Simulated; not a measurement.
# ScAs, a composed functional: a self-consistent calculation at fixed positions

Program: an electronic-structure code (development build), plane waves with its own PAW datasets. The cell is a known structure type with other elements put in, then strained and with its atoms displaced. It was generated, and needn't be a real material.

## Input

Lengths are in Å, energies in eV and positions fractional. Keys for the starting density, mixing and convergence are left out.

```yaml
crystal:
  lattice:
    - [-0.012038, 2.68837, 2.708538]
    - [2.699571, -0.004418, 2.700919]
    - [2.698676, 2.679854, -0.003523]
  atoms:
    - { symbol: Sc, position: [0.486485, 0.476883, 0.512069] }
    - { symbol: As, position: [0.007075, 0.00031, 0.000335] }
kpoints:
  mp_grid: { grid: [4, 4, 4], shift: [0, 0, 0] }
magnetization:
  spin_polarized: false
scf:
  occupations: { method: cold, width: 0.2465 }
hamiltonian:
  pseudopotentials: { kind: paw }
  xc: { exchange: pbe, correlation: pbe, exx: { coeff: 0.292 } }
basis:
  ecutwfc: 420
```

## Result

The hybrid ran on the mesh above. Its free energy and density were then corrected to a 6×6×6 mesh, by adding the change that a PBE run showed between the two meshes.

- Free energy: -6996.7930 eV per cell, -3498.3965 eV per atom (its zero depends on the PAW datasets)
- Valence electrons: 26
- k-points at the start of the run: 36
- Spin: not polarised

Electrons near each atom are the smooth valence density's integral over a sphere (radii in Å: Sc 1.40, As 1.40). The spheres may overlap, only waves up to 11 Å⁻¹ are summed, and the values aren't ionic charges.

| Atom | Electrons |
|---|---|
| Sc 1 | 9.56 |
| As 2 | 14.39 |

Long-wave Fourier components of the smooth valence density, as its integral over the cell times exp(-iG·r), in electrons:

| h k l | d, Å | Re | Im |
|---|---|---|---|
| 1 0 0 | 3.128 | 3.97 | -1.02 |
| 0 1 0 | 3.116 | 4.02 | -0.96 |
| 0 0 1 | 3.115 | 3.97 | 0.47 |
| 1 1 1 | 3.109 | 4.01 | -1.51 |
| 1 1 0 | 2.707 | 14.9 | 0.86 |
| 0 1 1 | 2.705 | 15.0 | 0.36 |
| 1 0 1 | 2.686 | 15.0 | -0.38 |
| 1 0 -1 | 1.917 | 10.5 | 0.31 |
| 1 -1 0 | 1.911 | 10.5 | -0.52 |
| 1 2 1 | 1.909 | 10.4 | 0.76 |
| 2 1 1 | 1.908 | 10.4 | 0.26 |
| 0 1 -1 | 1.905 | 10.4 | 0.82 |
| 1 1 2 | 1.902 | 10.5 | -0.05 |
| 1 -1 -1 | 1.635 | 2.71 | -0.29 |

This state isn't known to be the ground state.
